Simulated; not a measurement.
# Se8Nb4Cu2K2, PBE +U: a self-consistent calculation at fixed positions

Program: an electronic-structure code (development build), plane waves with its own PAW datasets. The cell is a known structure type with other elements put in, at an estimated volume. It was generated, and needn't be a real material.

## Input

Lengths are in Å, energies in eV and positions fractional. Keys for the starting density, mixing and convergence are left out.

```yaml
crystal:
  lattice:
    - [4.005244, 0.0, 0.0]
    - [2.002622, -6.771213, 0.0]
    - [0.0, 0.0, -13.939033]
  atoms:
    - { symbol: Se, position: [0.4365, 0.127, 0.75] }
    - { symbol: Se, position: [0.5635, 0.873, 0.25] }
    - { symbol: Se, position: [0.0, 0.0, 0.0] }
    - { symbol: Se, position: [0.0, 0.0, 0.5] }
    - { symbol: Se, position: [0.734, 0.532, 0.8887] }
    - { symbol: Se, position: [0.266, 0.468, 0.3887] }
    - { symbol: Se, position: [0.266, 0.468, 0.1113] }
    - { symbol: Se, position: [0.734, 0.532, 0.6113] }
    - { symbol: Nb, position: [0.63424, 0.73152, 0.06436] }
    - { symbol: Nb, position: [0.36576, 0.26848, 0.56436] }
    - { symbol: Nb, position: [0.36576, 0.26848, 0.93564] }
    - { symbol: Nb, position: [0.63424, 0.73152, 0.43564] }
    - { symbol: Cu, position: [0.8397, 0.3206, 0.75] }
    - { symbol: Cu, position: [0.1603, 0.6794, 0.25] }
    - { symbol: K, position: [0.1129, 0.7742, 0.75] }
    - { symbol: K, position: [0.8871, 0.2258, 0.25] }
kpoints:
  mp_grid: { grid: [5, 3, 2], shift: [0.0, 0.5, 0.5] }
magnetization:
  spin_polarized: false
scf:
  occupations: { method: fermi_dirac, width: 0.0254 }
  lower_state_search: "off"
hamiltonian:
  pseudopotentials: { kind: paw }
  xc: pbe
  hubbard:
    projectors: all-electron-ortho-atomic
    sites:
      - { species: Cu, l: d, u_eff: 4.76 }
      - { species: Nb, l: d, u_eff: 1.26 }
basis:
  ecutwfc: 420
```

## Result

- Free energy: -78287.9239 eV per cell, -4892.9952 eV per atom (its zero depends on the PAW datasets)
- Energy extrapolated to zero smearing: -78287.9067 eV per cell
- Valence electrons: 236
- k-points at the start of the run: 8
- Spin: not polarised

Electrons near each atom are the smooth valence density's integral over a sphere (radii in Å: Se 1.40, Nb 1.40, Cu 1.40, K 1.40). The spheres may overlap, only waves up to 11 Å⁻¹ are summed, and the values aren't ionic charges.

| Atom | Electrons |
|---|---|
| Se 1 | 15.15 |
| Se 2 | 15.15 |
| Se 3 | 14.98 |
| Se 4 | 14.98 |
| Se 5 | 15.13 |
| Se 6 | 15.13 |
| Se 7 | 15.13 |
| Se 8 | 15.13 |
| Nb 9 | 10.98 |
| Nb 10 | 10.98 |
| Nb 11 | 10.98 |
| Nb 12 | 10.98 |
| Cu 13 | 18.73 |
| Cu 14 | 18.73 |
| K 15 | 7.90 |
| K 16 | 7.90 |

Eigenvalues of the Hubbard occupation matrices (for one spin):

- Nb 9 4d: 0.34 0.35 0.38 0.47 0.50
- Nb 10 4d: 0.34 0.35 0.38 0.47 0.50
- Nb 11 4d: 0.34 0.35 0.38 0.47 0.50
- Nb 12 4d: 0.34 0.35 0.38 0.47 0.50
- Cu 13 3d: 0.98 0.98 0.98 0.99 0.99
- Cu 14 3d: 0.98 0.98 0.98 0.99 0.99

Long-wave Fourier components of the smooth valence density, as its integral over the cell times exp(-iG·r), in electrons:

| h k l | d, Å | Re | Im |
|---|---|---|---|
| 0 0 2 | 6.970 | -10.4 | 0.00 |
| 0 1 0 | 6.771 | -25.9 | 0.00 |
| 0 1 1 | 6.091 | 47.1 | 0.00 |
| 0 1 -1 | 6.091 | -47.1 | 0.00 |
| 0 1 2 | 4.857 | 8.40 | 0.00 |
| 0 1 -2 | 4.857 | 8.40 | 0.00 |
| 1 0 0 | 3.841 | 0.95 | 0.00 |
| 1 1 0 | 3.841 | 0.95 | 0.00 |
| 0 1 3 | 3.831 | -12.2 | 0.00 |
| 0 1 -3 | 3.831 | 12.2 | 0.00 |
| 1 0 1 | 3.703 | -31.3 | 0.00 |
| 1 0 -1 | 3.703 | 31.3 | 0.00 |
| 1 1 1 | 3.703 | 31.3 | 0.00 |
| 1 1 -1 | 3.703 | -31.3 | 0.00 |

This state isn't known to be the ground state.
